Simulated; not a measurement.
# SmGaRh3, PBE with spin-orbit coupling: a self-consistent calculation at fixed positions

Program: an electronic-structure code (development build), plane waves with its own PAW datasets. The cell is a known structure type with other elements put in, then strained and with its atoms displaced. It was generated, and needn't be a real material.

## Input

Lengths are in Å, energies in eV and positions fractional. Keys for the starting density, mixing and convergence are left out.

```yaml
crystal:
  lattice:
    - [4.416773, 0.013123, 0.005426]
    - [0.013123, 4.508924, -0.003989]
    - [0.005426, -0.003989, 4.483368]
  atoms:
    - { symbol: Sm, position: [0.004373, 0.998383, 0.032279], spin: 5, spin_axis: [0.00121, -0.00089, 1.0] }
    - { symbol: Ga, position: [0.496593, 0.514022, 0.465059] }
    - { symbol: Rh, position: [0.000901, 0.506532, 0.477333], spin: -1, spin_axis: [0.00121, -0.00089, 1.0] }
    - { symbol: Rh, position: [0.525597, 0.98064, 0.509739], spin: 1, spin_axis: [0.00121, -0.00089, 1.0] }
    - { symbol: Rh, position: [0.494183, 0.510636, 0.007915], spin: -1, spin_axis: [0.00121, -0.00089, 1.0] }
kpoints:
  mp_grid: { grid: [4, 4, 4], shift: [0.0, 0.5, 0.0] }
magnetization:
  noncollinear: true
  spin_orbit: true
scf:
  occupations: { method: fermi_dirac }
hamiltonian:
  pseudopotentials: { kind: paw_fr }
  xc: pbe
basis:
  ecutwfc: 420
```

## Result

- Free energy: -31249.5319 eV per cell, -6249.9064 eV per atom (its zero depends on the PAW datasets)
- Energy extrapolated to zero smearing: -31249.3557 eV per cell
- Valence electrons: 80
- k-points at the start of the run: 64
- Spin: spinor wavefunctions
- Total spin moment of the cell: about (-2.9, -0.5, 3.8) μB

Electrons near each atom are the smooth valence density's integral over a sphere (radii in Å: Sm 1.40, Ga 1.40, Rh 1.40). The spheres may overlap, only waves up to 11 Å⁻¹ are summed, and the values aren't ionic charges. The spin moments are the program's own, under a smooth weight round each atom that overlaps its neighbours', so an atom can show some of a neighbour's spin and they needn't add up to the total.

| Atom | Electrons | Spin moment (x, y, z), μB |
|---|---|---|
| Sm 1 | 13.69 | -3.07, -0.56, 3.94 |
| Ga 2 | 14.02 | 0.01, 0.00, -0.01 |
| Rh 3 | 16.43 | 0.12, 0.02, -0.15 |
| Rh 4 | 16.41 | 0.12, 0.02, -0.15 |
| Rh 5 | 16.48 | 0.11, 0.02, -0.14 |

Long-wave Fourier components of the smooth valence density, as its integral over the cell times exp(-iG·r), in electrons:

| h k l | d, Å | Re | Im |
|---|---|---|---|
| 0 1 0 | 4.509 | -12.8 | 4.25 |
| 0 0 1 | 4.483 | -12.6 | -6.55 |
| 1 0 0 | 4.417 | -12.6 | 1.06 |
| 0 1 -1 | 3.182 | 6.61 | -4.86 |
| 0 1 1 | 3.176 | 7.05 | 1.25 |
| 1 1 0 | 3.164 | 7.23 | -0.17 |
| 1 0 1 | 3.150 | 6.54 | -3.66 |
| 1 -1 0 | 3.146 | 7.55 | 4.58 |
| 1 0 -1 | 3.143 | 6.99 | -0.70 |
| 1 1 1 | 2.586 | 26.8 | -3.67 |
| 1 1 -1 | 2.585 | 27.0 | 2.39 |
| 1 -1 1 | 2.579 | 26.4 | -5.47 |
| 1 -1 -1 | 2.572 | 26.4 | 0.50 |
| 0 2 0 | 2.254 | 37.1 | -0.98 |

This state isn't known to be the ground state. An open f shell has many self-consistent states, and a run often ends in a higher one.
